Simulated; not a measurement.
# Nd2Ni2Zn10, a composed functional: a self-consistent calculation at fixed positions

Program: an electronic-structure code (development build), plane waves with its own PAW datasets. The cell is a known structure type with other elements put in, at an estimated volume. It was generated, and needn't be a real material.

## Input

Lengths are in Å, energies in eV and positions fractional. Keys for the starting density, mixing and convergence are left out.

```yaml
crystal:
  lattice:
    - [4.456704, 0.0, 0.0]
    - [2.228352, -4.965506, 0.0]
    - [0.0, 0.0, -13.714022]
  atoms:
    - { symbol: Nd, position: [0.60948, 0.78104, 0.75] }
    - { symbol: Nd, position: [0.39052, 0.21896, 0.25] }
    - { symbol: Ni, position: [0.3254, 0.3492, 0.75] }
    - { symbol: Ni, position: [0.6746, 0.6508, 0.25] }
    - { symbol: Zn, position: [0.9031, 0.1938, 0.8586] }
    - { symbol: Zn, position: [0.0969, 0.8062, 0.3586] }
    - { symbol: Zn, position: [0.0969, 0.8062, 0.1414] }
    - { symbol: Zn, position: [0.9031, 0.1938, 0.6414] }
    - { symbol: Zn, position: [0.2067, 0.5866, 0.92338] }
    - { symbol: Zn, position: [0.7933, 0.4134, 0.42338] }
    - { symbol: Zn, position: [0.7933, 0.4134, 0.07662] }
    - { symbol: Zn, position: [0.2067, 0.5866, 0.57662] }
    - { symbol: Zn, position: [0.5, 0.0, 0.0] }
    - { symbol: Zn, position: [0.5, 0.0, 0.5] }
kpoints:
  mp_grid: { grid: [5, 4, 2], shift: [0.5, 0.0, 0.0] }
magnetization:
  spin_polarized: false
scf:
  occupations: { method: fermi_dirac }
  lower_state_search: "off"
hamiltonian:
  pseudopotentials: { kind: paw }
  xc: { exchange: { slater: 0.34, rpbe: 0.66 }, correlation: lda }
basis:
  ecutwfc: 420
```

## Result

- Free energy: -59516.2818 eV per cell, -4251.1630 eV per atom (its zero depends on the PAW datasets)
- Energy extrapolated to zero smearing: -59515.5764 eV per cell
- Valence electrons: 184
- k-points at the start of the run: 22
- Spin: not polarised

Electrons near each atom are the smooth valence density's integral over a sphere (radii in Å: Nd 1.40, Ni 1.38, Zn 1.40). The spheres may overlap, only waves up to 11 Å⁻¹ are summed, and the values aren't ionic charges.

| Atom | Electrons |
|---|---|
| Nd 1 | 11.48 |
| Nd 2 | 11.48 |
| Ni 3 | 17.42 |
| Ni 4 | 17.42 |
| Zn 5 | 11.07 |
| Zn 6 | 11.07 |
| Zn 7 | 11.07 |
| Zn 8 | 11.07 |
| Zn 9 | 11.06 |
| Zn 10 | 11.06 |
| Zn 11 | 11.06 |
| Zn 12 | 11.06 |
| Zn 13 | 11.01 |
| Zn 14 | 11.01 |

Long-wave Fourier components of the smooth valence density, as its integral over the cell times exp(-iG·r), in electrons:

| h k l | d, Å | Re | Im |
|---|---|---|---|
| 0 0 2 | 6.857 | -19.2 | 0.00 |
| 0 1 0 | 4.965 | -15.4 | 0.00 |
| 0 1 1 | 4.669 | 26.5 | 0.00 |
| 0 1 -1 | 4.669 | -26.5 | 0.00 |
| 1 0 0 | 4.066 | -4.81 | 0.00 |
| 1 1 0 | 4.066 | -4.80 | 0.00 |
| 0 1 2 | 4.022 | 12.2 | 0.00 |
| 0 1 -2 | 4.022 | 12.2 | 0.00 |
| 1 0 1 | 3.898 | 16.2 | 0.00 |
| 1 0 -1 | 3.898 | -16.2 | 0.00 |
| 1 1 1 | 3.898 | -16.2 | 0.00 |
| 1 1 -1 | 3.898 | 16.2 | 0.00 |
| 1 0 2 | 3.497 | 6.53 | 0.00 |
| 1 0 -2 | 3.497 | 6.53 | 0.00 |

This state isn't known to be the ground state.
